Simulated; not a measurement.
# B2Os3Lu, PBE: a self-consistent calculation at fixed positions

Program: an electronic-structure code (development build), plane waves with its own PAW datasets. The cell is strained, with displaced atoms. It was generated, and needn't be a real material.

## Input

Lengths are in Å, energies in eV and positions fractional. Keys for the starting density, mixing and convergence are left out.

```yaml
crystal:
  lattice:
    - [5.473353, -0.002066, -0.003287]
    - [-2.738465, 4.741001, 0.006507]
    - [-0.001846, 0.003154, 3.074915]
  atoms:
    - { symbol: B, position: [0.350342, 0.684205, 0.010233] }
    - { symbol: B, position: [0.658792, 0.324599, 0.021117] }
    - { symbol: Os, position: [0.495156, 0.986783, 0.503153] }
    - { symbol: Os, position: [0.502033, 0.506599, 0.488484] }
    - { symbol: Os, position: [0.98267, 0.48599, 0.526529] }
    - { symbol: Lu, position: [0.993816, 0.0092, 0.979842] }
kpoints:
  mp_grid: { grid: [4, 4, 6], shift: [0.0, 0.0, 0.0] }
magnetization:
  spin_polarized: false
scf:
  occupations: { method: methfessel_paxton, width: 0.0254 }
  lower_state_search: "off"
hamiltonian:
  pseudopotentials: { kind: paw }
  xc: pbe
basis:
  ecutwfc: 420
```

## Result

- Free energy: -49199.4458 eV per cell, -8199.9076 eV per atom (its zero depends on the PAW datasets)
- Energy extrapolated to zero smearing: -49199.4458 eV per cell
- Valence electrons: 79
- k-points at the start of the run: 52
- Spin: not polarised

Electrons near each atom are the smooth valence density's integral over a sphere (radii in Å: B 1.15, Os 1.40, Lu 1.40). The spheres may overlap, only waves up to 11 Å⁻¹ are summed, and the values aren't ionic charges.

| Atom | Electrons |
|---|---|
| B 1 | 3.36 |
| B 2 | 3.31 |
| Os 3 | 15.31 |
| Os 4 | 15.21 |
| Os 5 | 15.15 |
| Lu 6 | 22.95 |

Long-wave Fourier components of the smooth valence density, as its integral over the cell times exp(-iG·r), in electrons:

| h k l | d, Å | Re | Im |
|---|---|---|---|
| 1 -1 0 | 4.742 | 6.16 | 2.81 |
| 0 1 0 | 4.740 | 6.56 | -0.71 |
| 1 0 0 | 4.739 | 5.90 | 2.04 |
| 0 0 1 | 3.075 | -7.61 | 2.97 |
| 1 -2 0 | 2.737 | 10.1 | 2.58 |
| 2 -1 0 | 2.737 | 10.1 | 0.70 |
| 1 1 0 | 2.736 | 10.4 | -3.51 |
| 1 -1 -1 | 2.582 | 22.1 | 0.94 |
| 0 1 1 | 2.582 | 22.2 | 0.37 |
| 1 0 -1 | 2.579 | 22.1 | -3.85 |
| 1 0 1 | 2.579 | 21.8 | 3.73 |
| 1 -1 1 | 2.578 | 21.6 | 1.12 |
| 0 1 -1 | 2.577 | 21.8 | -2.66 |
| 2 -2 0 | 2.371 | 33.6 | 2.78 |

This state isn't known to be the ground state.
